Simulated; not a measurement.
# Tl3Hg3F9O18, r2SCAN: a self-consistent calculation at fixed positions

Program: an electronic-structure code (development build), plane waves with its own PAW datasets. The cell is a slab in vacuum. It was generated, and needn't be a real material.

## Input

Lengths are in Å, energies in eV and positions fractional. Keys for the starting density, mixing and convergence are left out.

```yaml
crystal:
  lattice:
    - [5.443168, 0.0, 0.0]
    - [0.099427, 5.555292, 0.0]
    - [0.0, 0.0, 31.80757861]
  atoms:
    - { symbol: Tl, position: [0.001165, 0.006365, 0.3083716] }
    - { symbol: Tl, position: [0.987801, 0.986749, 0.4735992] }
    - { symbol: Tl, position: [0.992345, 0.992184, 0.64585494] }
    - { symbol: Hg, position: [0.490838, 0.507093, 0.39257885] }
    - { symbol: Hg, position: [0.47004, 0.493644, 0.5622501] }
    - { symbol: Hg, position: [0.460892, 0.490955, 0.72917575] }
    - { symbol: F, position: [0.984067, 0.499601, 0.39412268] }
    - { symbol: F, position: [0.999911, 0.508392, 0.56139344] }
    - { symbol: F, position: [0.985929, 0.512372, 0.73009121] }
    - { symbol: F, position: [0.491521, 0.006219, 0.39376688] }
    - { symbol: F, position: [0.482577, 0.014075, 0.56092922] }
    - { symbol: F, position: [0.470198, 0.99744, 0.72995683] }
    - { symbol: F, position: [0.502075, 0.487361, 0.31102405] }
    - { symbol: F, position: [0.502028, 0.488264, 0.47836429] }
    - { symbol: F, position: [0.488243, 0.489315, 0.6481661] }
    - { symbol: O, position: [0.992737, 0.249306, 0.39215816] }
    - { symbol: O, position: [0.991676, 0.250834, 0.5620012] }
    - { symbol: O, position: [0.994126, 0.234452, 0.73276809] }
    - { symbol: O, position: [0.00231, 0.759413, 0.3928812] }
    - { symbol: O, position: [0.988193, 0.741555, 0.56041919] }
    - { symbol: O, position: [0.995178, 0.760084, 0.73247414] }
    - { symbol: O, position: [0.500662, 0.001371, 0.34881649] }
    - { symbol: O, position: [0.50528, 0.995309, 0.51659804] }
    - { symbol: O, position: [0.46137, 0.000353, 0.68690759] }
    - { symbol: O, position: [0.492982, 0.0071, 0.26723191] }
    - { symbol: O, position: [0.486839, 0.999406, 0.43771707] }
    - { symbol: O, position: [0.49412, 0.999876, 0.60535661] }
    - { symbol: O, position: [0.242451, 0.515055, 0.30492357] }
    - { symbol: O, position: [0.245556, 0.491587, 0.47785503] }
    - { symbol: O, position: [0.215163, 0.478724, 0.64503416] }
    - { symbol: O, position: [0.7479, 0.504429, 0.31079041] }
    - { symbol: O, position: [0.742964, 0.512278, 0.47658836] }
    - { symbol: O, position: [0.740911, 0.503748, 0.64484939] }
kpoints:
  mp_grid: { grid: [4, 3, 1], shift: [0.0, 0.0, 0.0] }
magnetization:
  spin_polarized: false
scf:
  occupations: { method: fermi_dirac }
  lower_state_search: "off"
hamiltonian:
  pseudopotentials: { kind: paw }
  xc: r2scan
efield:
  axis: 3
  dipole_correction: true
basis:
  ecutwfc: 500
```

## Result

- Free energy: -93259.1068 eV per cell, -2826.0335 eV per atom (its zero depends on the PAW datasets)
- Energy extrapolated to zero smearing: -93258.5556 eV per cell
- Valence electrons: 270
- k-points at the start of the run: 7
- Spin: not polarised

Electrons near each atom are the smooth valence density's integral over a sphere (radii in Å: Tl 1.40, Hg 1.40, F 0.96, O 0.95). The spheres may overlap, only waves up to 11 Å⁻¹ are summed, and the values aren't ionic charges.

| Atom | Electrons |
|---|---|
| Tl 1 | 10.95 |
| Tl 2 | 10.97 |
| Tl 3 | 10.95 |
| Hg 4 | 18.26 |
| Hg 5 | 18.27 |
| Hg 6 | 18.26 |
| F 7 | 6.95 |
| F 8 | 7.12 |
| F 9 | 6.88 |
| F 10 | 6.96 |
| F 11 | 6.93 |
| F 12 | 6.77 |
| F 13 | 6.99 |
| F 14 | 7.11 |
| F 15 | 6.92 |
| O 16 | 5.53 |
| O 17 | 5.44 |
| O 18 | 5.31 |
| O 19 | 5.45 |
| O 20 | 5.74 |
| O 21 | 5.53 |
| O 22 | 5.44 |
| O 23 | 5.48 |
| O 24 | 5.59 |
| O 25 | 5.16 |
| O 26 | 5.52 |
| O 27 | 5.48 |
| O 28 | 5.43 |
| O 29 | 5.51 |
| O 30 | 5.39 |
| O 31 | 5.60 |
| O 32 | 5.67 |
| O 33 | 5.54 |

Long-wave Fourier components of the smooth valence density, as its integral over the cell times exp(-iG·r), in electrons:

| h k l | d, Å | Re | Im |
|---|---|---|---|
| 0 0 1 | 31.808 | -169 | 21.8 |
| 0 0 2 | 15.904 | -3.32 | 1.32 |
| 0 0 3 | 10.602 | 53.2 | -25.3 |
| 0 0 4 | 7.952 | 2.59 | -0.96 |
| 0 0 5 | 6.362 | -18.6 | 37.4 |
| 0 1 0 | 5.555 | -37.6 | -1.17 |
| 0 1 1 | 5.473 | 24.9 | -13.2 |
| 0 1 -1 | 5.473 | 22.8 | 13.7 |
| 1 0 0 | 5.442 | -36.9 | -9.05 |
| 1 0 1 | 5.364 | 29.3 | 2.14 |
| 1 0 -1 | 5.364 | 17.1 | 5.19 |
| 0 0 6 | 5.301 | -28.7 | -24.4 |
| 0 1 2 | 5.245 | -2.50 | 1.80 |
| 0 1 -2 | 5.245 | 0.77 | 0.48 |

This state isn't known to be the ground state.
